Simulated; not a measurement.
# In9Rb3, PBE: a self-consistent calculation at fixed positions

Program: an electronic-structure code (development build), plane waves with its own PAW datasets. The cell is a known structure type with other elements put in, then strained and with its atoms displaced. It was generated, and needn't be a real material.

## Input

Lengths are in Å, energies in eV and positions fractional. Keys for the starting density, mixing and convergence are left out.

```yaml
crystal:
  lattice:
    - [-0.051934, 6.882923, -0.115616]
    - [6.678235, -0.051934, 0.092614]
    - [3.202735, 3.553333, -8.183717]
  atoms:
    - { symbol: In, position: [0.577302, 0.293648, 0.765608] }
    - { symbol: In, position: [0.670768, 0.438878, 0.240258] }
    - { symbol: In, position: [0.644163, 0.922616, 0.779089] }
    - { symbol: In, position: [0.066292, 0.392045, 0.210183] }
    - { symbol: In, position: [0.47969, 0.493462, 0.011809] }
    - { symbol: In, position: [0.774406, 0.578996, 0.420511] }
    - { symbol: In, position: [0.410081, 0.220846, 0.531847] }
    - { symbol: In, position: [0.791632, 0.005903, 0.407922] }
    - { symbol: In, position: [0.033308, 0.206172, 0.561704] }
    - { symbol: Rb, position: [0.164616, 0.670568, 0.742326] }
    - { symbol: Rb, position: [0.35395, 0.854953, 0.26875] }
    - { symbol: Rb, position: [0.013282, 0.015174, 0.984332] }
kpoints:
  mp_grid: { grid: [3, 3, 3], shift: [0.0, 0.0, 0.5] }
magnetization:
  spin_polarized: false
scf:
  occupations: { method: fermi_dirac }
  lower_state_search: "off"
hamiltonian:
  pseudopotentials: { kind: paw }
  xc: pbe
basis:
  ecutwfc: 420
```

## Result

- Free energy: -60181.0081 eV per cell, -5015.0840 eV per atom (its zero depends on the PAW datasets)
- Energy extrapolated to zero smearing: -60180.9514 eV per cell
- Valence electrons: 144
- k-points at the start of the run: 14
- Spin: not polarised

Electrons near each atom are the smooth valence density's integral over a sphere (radii in Å: In 1.40, Rb 1.40). The spheres may overlap, only waves up to 11 Å⁻¹ are summed, and the values aren't ionic charges.

| Atom | Electrons |
|---|---|
| In 1 | 11.60 |
| In 2 | 11.79 |
| In 3 | 11.60 |
| In 4 | 11.66 |
| In 5 | 11.53 |
| In 6 | 11.64 |
| In 7 | 11.71 |
| In 8 | 11.53 |
| In 9 | 11.59 |
| Rb 10 | 7.46 |
| Rb 11 | 7.46 |
| Rb 12 | 7.47 |

Long-wave Fourier components of the smooth valence density, as its integral over the cell times exp(-iG·r), in electrons:

| h k l | d, Å | Re | Im |
|---|---|---|---|
| 0 0 1 | 8.166 | -17.7 | -5.29 |
| 1 0 1 | 6.417 | -3.26 | -22.4 |
| 1 0 0 | 6.266 | -10.6 | 19.2 |
| 0 1 0 | 6.239 | -9.03 | -23.0 |
| 0 1 1 | 6.122 | -8.80 | 31.7 |
| 1 -1 0 | 4.826 | 10.9 | -0.45 |
| 1 1 1 | 4.756 | -5.81 | 3.71 |
| 1 0 2 | 4.340 | -15.6 | -12.1 |
| 0 1 -1 | 4.276 | -12.4 | -6.63 |
| 1 -1 1 | 4.235 | 0.78 | 3.23 |
| 1 0 -1 | 4.202 | -12.2 | 1.97 |
| 0 1 2 | 4.165 | -9.12 | 0.48 |
| 1 1 2 | 4.117 | -3.06 | -0.73 |
| 1 1 0 | 4.103 | 6.42 | 1.20 |

This state isn't known to be the ground state.
